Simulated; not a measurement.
# Nd4O4Cd2Se4, r2SCAN: a self-consistent calculation at fixed positions

Program: an electronic-structure code (development build), plane waves with its own PAW datasets. The cell is a known structure type with other elements put in, at an estimated volume. It was generated, and needn't be a real material.

## Input

Lengths are in Å, energies in eV and positions fractional. Keys for the starting density, mixing and convergence are left out.

```yaml
crystal:
  lattice:
    - [3.953878, 0.0, 0.0]
    - [0.0, 3.953878, 0.0]
    - [0.0, 0.0, 18.189338]
  atoms:
    - { symbol: Nd, position: [0.5, 0.0, 0.18464] }
    - { symbol: Nd, position: [0.5, 0.0, 0.68464] }
    - { symbol: Nd, position: [0.0, 0.5, 0.31536] }
    - { symbol: Nd, position: [0.0, 0.5, 0.81536] }
    - { symbol: O, position: [0.0, 0.0, 0.24891] }
    - { symbol: O, position: [0.5, 0.5, 0.74891] }
    - { symbol: O, position: [0.5, 0.5, 0.25109] }
    - { symbol: O, position: [0.0, 0.0, 0.75109] }
    - { symbol: Cd, position: [0.0, 0.0, 0.0] }
    - { symbol: Cd, position: [0.5, 0.5, 0.5] }
    - { symbol: Se, position: [0.0, 0.5, 0.59314] }
    - { symbol: Se, position: [0.0, 0.5, 0.09314] }
    - { symbol: Se, position: [0.5, 0.0, 0.90686] }
    - { symbol: Se, position: [0.5, 0.0, 0.40686] }
kpoints:
  mp_grid: { grid: [5, 5, 1], shift: [0.0, 0.0, 0.5] }
magnetization:
  spin_polarized: false
scf:
  occupations: { method: fermi_dirac }
  lower_state_search: standard
hamiltonian:
  pseudopotentials: { kind: paw }
  xc: r2scan
basis:
  ecutwfc: 500
```

## Result

- Free energy: -70117.9123 eV per cell, -5008.4223 eV per atom (its zero depends on the PAW datasets)
- Energy extrapolated to zero smearing: -70117.2007 eV per cell
- Valence electrons: 184
- k-points at the start of the run: 6
- Spin: not polarised

Electrons near each atom are the smooth valence density's integral over a sphere (radii in Å: Nd 1.40, O 0.95, Cd 1.40, Se 1.40). The spheres may overlap, only waves up to 11 Å⁻¹ are summed, and the values aren't ionic charges.

| Atom | Electrons |
|---|---|
| Nd 1 | 11.56 |
| Nd 2 | 11.56 |
| Nd 3 | 11.56 |
| Nd 4 | 11.56 |
| O 5 | 5.76 |
| O 6 | 5.76 |
| O 7 | 5.76 |
| O 8 | 5.76 |
| Cd 9 | 18.82 |
| Cd 10 | 18.82 |
| Se 11 | 15.15 |
| Se 12 | 15.15 |
| Se 13 | 15.15 |
| Se 14 | 15.15 |

Long-wave Fourier components of the smooth valence density, as its integral over the cell times exp(-iG·r), in electrons:

| h k l | d, Å | Re | Im |
|---|---|---|---|
| 0 0 2 | 9.095 | 3.93 | 0.00 |
| 0 0 4 | 4.547 | 14.5 | 0.00 |
| 0 1 1 | 3.864 | 30.9 | 0.00 |
| 0 1 -1 | 3.864 | 30.9 | 0.00 |
| 1 0 1 | 3.864 | 30.9 | 0.00 |
| 1 0 -1 | 3.864 | 30.9 | 0.00 |
| 0 1 2 | 3.626 | 0.00 | 21.6 |
| 0 1 -2 | 3.626 | 0.00 | -21.6 |
| 1 0 2 | 3.626 | 0.00 | -21.6 |
| 1 0 -2 | 3.626 | 0.00 | 21.6 |
| 0 1 3 | 3.312 | 28.2 | 0.00 |
| 0 1 -3 | 3.312 | 28.2 | 0.00 |
| 1 0 3 | 3.312 | 28.2 | 0.00 |
| 1 0 -3 | 3.312 | 28.2 | 0.00 |

This state isn't known to be the ground state.
